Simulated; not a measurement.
# S8Al4Li4, PBE: a self-consistent calculation at fixed positions

Program: an electronic-structure code (development build), plane waves with its own PAW datasets. The cell is a known structure type with other elements put in, then strained and with its atoms displaced. It was generated, and needn't be a real material.

## Input

Lengths are in Å, energies in eV and positions fractional. Keys for the starting density, mixing and convergence are left out.

```yaml
crystal:
  lattice:
    - [6.510635, 0.011375, -0.064473]
    - [0.013781, 8.057863, -0.058732]
    - [-0.061646, -0.046353, 6.238129]
  atoms:
    - { symbol: S, position: [0.073338, 0.129651, 0.638011] }
    - { symbol: S, position: [0.946263, 0.879876, 0.13697] }
    - { symbol: S, position: [0.444197, 0.612236, 0.146599] }
    - { symbol: S, position: [0.576783, 0.377277, 0.633814] }
    - { symbol: S, position: [0.404546, 0.13416, 0.109369] }
    - { symbol: S, position: [0.583776, 0.849446, 0.619354] }
    - { symbol: S, position: [0.090859, 0.646487, 0.621171] }
    - { symbol: S, position: [0.913878, 0.365514, 0.099063] }
    - { symbol: Al, position: [0.065238, 0.141695, 0.000234] }
    - { symbol: Al, position: [0.937086, 0.870614, 0.512194] }
    - { symbol: Al, position: [0.418115, 0.615879, 0.484829] }
    - { symbol: Al, position: [0.576044, 0.380066, 0.996753] }
    - { symbol: Li, position: [0.094002, 0.624697, 0.00329] }
    - { symbol: Li, position: [0.917458, 0.374896, 0.490554] }
    - { symbol: Li, position: [0.403078, 0.129832, 0.50397] }
    - { symbol: Li, position: [0.591959, 0.886625, 0.99912] }
kpoints:
  mp_grid: { grid: [3, 3, 3], shift: [0.0, 0.0, 0.0] }
magnetization:
  spin_polarized: false
scf:
  occupations: { method: fermi_dirac }
  lower_state_search: "off"
hamiltonian:
  pseudopotentials: { kind: paw }
  xc: pbe
basis:
  ecutwfc: 420
```

## Result

- Free energy: -10205.1467 eV per cell, -637.8217 eV per atom (its zero depends on the PAW datasets)
- Energy extrapolated to zero smearing: -10205.1467 eV per cell
- Valence electrons: 72
- k-points at the start of the run: 14
- Spin: not polarised

Electrons near each atom are the smooth valence density's integral over a sphere (radii in Å: S 1.32, Al 1.40, Li 1.40). The spheres may overlap, only waves up to 11 Å⁻¹ are summed, and the values aren't ionic charges.

| Atom | Electrons |
|---|---|
| S 1 | 5.46 |
| S 2 | 5.40 |
| S 3 | 5.54 |
| S 4 | 5.45 |
| S 5 | 5.42 |
| S 6 | 5.40 |
| S 7 | 5.49 |
| S 8 | 5.53 |
| Al 9 | 2.46 |
| Al 10 | 2.28 |
| Al 11 | 2.45 |
| Al 12 | 2.35 |
| Li 13 | 2.86 |
| Li 14 | 2.82 |
| Li 15 | 2.85 |
| Li 16 | 2.81 |

Long-wave Fourier components of the smooth valence density, as the integral over the cell of the density times exp(-iG·r), in electrons:

| h k l | d, Å | Re | Im |
|---|---|---|---|
| 0 1 0 | 8.057 | -0.67 | -0.24 |
| 1 0 0 | 6.510 | 0.34 | -0.72 |
| 0 0 1 | 6.237 | 0.36 | 0.45 |
| 1 1 0 | 5.072 | 0.48 | -1.10 |
| 1 -1 0 | 5.056 | 0.70 | -0.67 |
| 0 1 -1 | 4.967 | -0.17 | -0.67 |
| 0 1 1 | 4.897 | 0.71 | -0.06 |
| 1 0 -1 | 4.548 | 0.78 | 0.04 |
| 1 0 1 | 4.460 | 0.20 | 0.52 |
| 0 2 0 | 4.029 | -2.42 | -0.03 |
| 1 1 -1 | 3.983 | -0.78 | 1.59 |
| 1 -1 -1 | 3.939 | -0.52 | 1.51 |
| 1 -1 1 | 3.916 | -0.46 | 0.22 |
| 1 1 1 | 3.888 | -0.22 | 0.60 |

This state isn't known to be the ground state.
